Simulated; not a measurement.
# Mg2Si2Al6, PBE: a self-consistent calculation at fixed positions

Program: an electronic-structure code (development build), plane waves with its own PAW datasets. The cell is a known structure type with other elements put in, at an estimated volume. It was generated, and needn't be a real material.

## Input

Lengths are in Å, energies in eV and positions fractional. Keys for the starting density, mixing and convergence are left out.

```yaml
crystal:
  lattice:
    - [2.661823, 4.610408, 0.0]
    - [-2.661823, 4.610408, 0.0]
    - [-2.661823, 1.536799, 5.087993]
  atoms:
    - { symbol: Mg, position: [0.36029, 0.27942, 0.08087] }
    - { symbol: Mg, position: [0.63971, 0.72058, 0.91913] }
    - { symbol: Si, position: [0.15773, 0.68454, 0.47319] }
    - { symbol: Si, position: [0.84227, 0.31546, 0.52681] }
    - { symbol: Al, position: [0.56256, 0.23448, 0.71868] }
    - { symbol: Al, position: [0.20296, 0.84388, 0.71868] }
    - { symbol: Al, position: [0.95316, 0.48428, 0.71868] }
    - { symbol: Al, position: [0.43744, 0.76552, 0.28132] }
    - { symbol: Al, position: [0.79704, 0.15612, 0.28132] }
    - { symbol: Al, position: [0.04684, 0.51572, 0.28132] }
kpoints:
  mp_grid: { grid: [4, 5, 4], shift: [0.0, 0.5, 0.0] }
magnetization:
  spin_polarized: false
scf:
  occupations: { method: fermi_dirac }
  lower_state_search: "off"
hamiltonian:
  pseudopotentials: { kind: paw }
  xc: pbe
basis:
  ecutwfc: 420
```

## Result

- Free energy: -8317.5489 eV per cell, -831.7549 eV per atom (its zero depends on the PAW datasets)
- Energy extrapolated to zero smearing: -8317.4903 eV per cell
- Valence electrons: 46
- k-points at the start of the run: 42
- Spin: not polarised

Electrons near each atom are the smooth valence density's integral over a sphere (radii in Å: Mg 1.40, Si 1.40, Al 1.40). The spheres may overlap, only waves up to 11 Å⁻¹ are summed, and the values aren't ionic charges.

| Atom | Electrons |
|---|---|
| Mg 1 | 9.92 |
| Mg 2 | 9.92 |
| Si 3 | 5.26 |
| Si 4 | 5.26 |
| Al 5 | 3.16 |
| Al 6 | 3.16 |
| Al 7 | 3.16 |
| Al 8 | 3.16 |
| Al 9 | 3.16 |
| Al 10 | 3.16 |

Long-wave Fourier components of the smooth valence density, as its integral over the cell times exp(-iG·r), in electrons:

| h k l | d, Å | Re | Im |
|---|---|---|---|
| 0 0 1 | 5.088 | 7.70 | 0.00 |
| 0 1 1 | 4.413 | -7.03 | 0.00 |
| 1 1 0 | 4.413 | -7.03 | 0.00 |
| 1 0 0 | 4.413 | -7.03 | 0.00 |
| 0 1 0 | 3.946 | -5.44 | 0.00 |
| 1 1 1 | 3.946 | -5.46 | 0.00 |
| 1 0 -1 | 3.946 | -5.45 | 0.00 |
| 0 1 2 | 2.940 | -14.6 | 0.00 |
| 1 1 -1 | 2.940 | -14.6 | 0.00 |
| 1 0 1 | 2.940 | -14.6 | 0.00 |
| 1 2 1 | 2.662 | 14.4 | 0.00 |
| 1 -1 -1 | 2.662 | 14.4 | 0.00 |
| 2 1 0 | 2.662 | 14.4 | 0.00 |
| 0 1 -1 | 2.545 | 4.46 | 0.00 |

This state isn't known to be the ground state.
